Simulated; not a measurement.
# Si2Co2Cr2, r2SCAN: a self-consistent calculation at fixed positions

Program: an electronic-structure code (development build), plane waves with its own PAW datasets. The cell is a known structure type with other elements put in, then strained and with its atoms displaced. It was generated, and needn't be a real material.

## Input

Lengths are in Å, energies in eV and positions fractional. Keys for the starting density, mixing and convergence are left out.

```yaml
crystal:
  lattice:
    - [4.108212, -0.037026, 0.145314]
    - [-2.086171, 3.656754, 0.010406]
    - [0.182708, 0.120594, 4.998204]
  atoms:
    - { symbol: Si, position: [0.359334, 0.661408, 0.769002] }
    - { symbol: Si, position: [0.62547, 0.341182, 0.273454] }
    - { symbol: Co, position: [0.308392, 0.671156, 0.274747] }
    - { symbol: Co, position: [0.64564, 0.293588, 0.738628] }
    - { symbol: Cr, position: [1.2e-05, 0.987097, 0.011336] }
    - { symbol: Cr, position: [0.012378, 0.02904, 0.490912] }
kpoints:
  mp_grid: { grid: [5, 5, 4], shift: [0.5, 0.5, 0.5] }
magnetization:
  spin_polarized: false
scf:
  occupations: { method: fermi_dirac }
  lower_state_search: "off"
hamiltonian:
  pseudopotentials: { kind: paw }
  xc: r2scan
basis:
  ecutwfc: 500
```

## Result

- Free energy: -18306.1784 eV per cell, -3051.0297 eV per atom (its zero depends on the PAW datasets)
- Energy extrapolated to zero smearing: -18306.0392 eV per cell
- Valence electrons: 70
- k-points at the start of the run: 50
- Spin: not polarised

Electrons near each atom are the smooth valence density's integral over a sphere (radii in Å: Si 1.40, Co 1.39, Cr 1.40). The spheres may overlap, only waves up to 11 Å⁻¹ are summed, and the values aren't ionic charges.

| Atom | Electrons |
|---|---|
| Si 1 | 3.65 |
| Si 2 | 3.76 |
| Co 3 | 17.09 |
| Co 4 | 17.08 |
| Cr 5 | 13.53 |
| Cr 6 | 13.70 |

Long-wave Fourier components of the smooth valence density, as its integral over the cell times exp(-iG·r), in electrons:

| h k l | d, Å | Re | Im |
|---|---|---|---|
| 0 0 1 | 4.984 | -3.52 | -1.39 |
| 0 1 0 | 3.635 | 8.79 | -2.21 |
| 1 -1 0 | 3.602 | 2.85 | -0.40 |
| 1 0 0 | 3.540 | 5.35 | -2.86 |
| 1 0 1 | 3.011 | -18.9 | -2.76 |
| 0 1 1 | 3.006 | 22.6 | 3.26 |
| 1 -1 1 | 2.977 | 19.3 | -2.96 |
| 0 1 -1 | 2.872 | -19.7 | 0.47 |
| 1 -1 -1 | 2.866 | -15.6 | -1.44 |
| 1 0 -1 | 2.776 | 20.9 | 5.79 |
| 0 0 2 | 2.492 | -7.00 | 1.93 |
| 1 0 2 | 2.126 | 27.5 | 0.03 |
| 1 -2 0 | 2.105 | 32.7 | -0.60 |
| 0 1 2 | 2.103 | 17.0 | -0.85 |

This state isn't known to be the ground state.
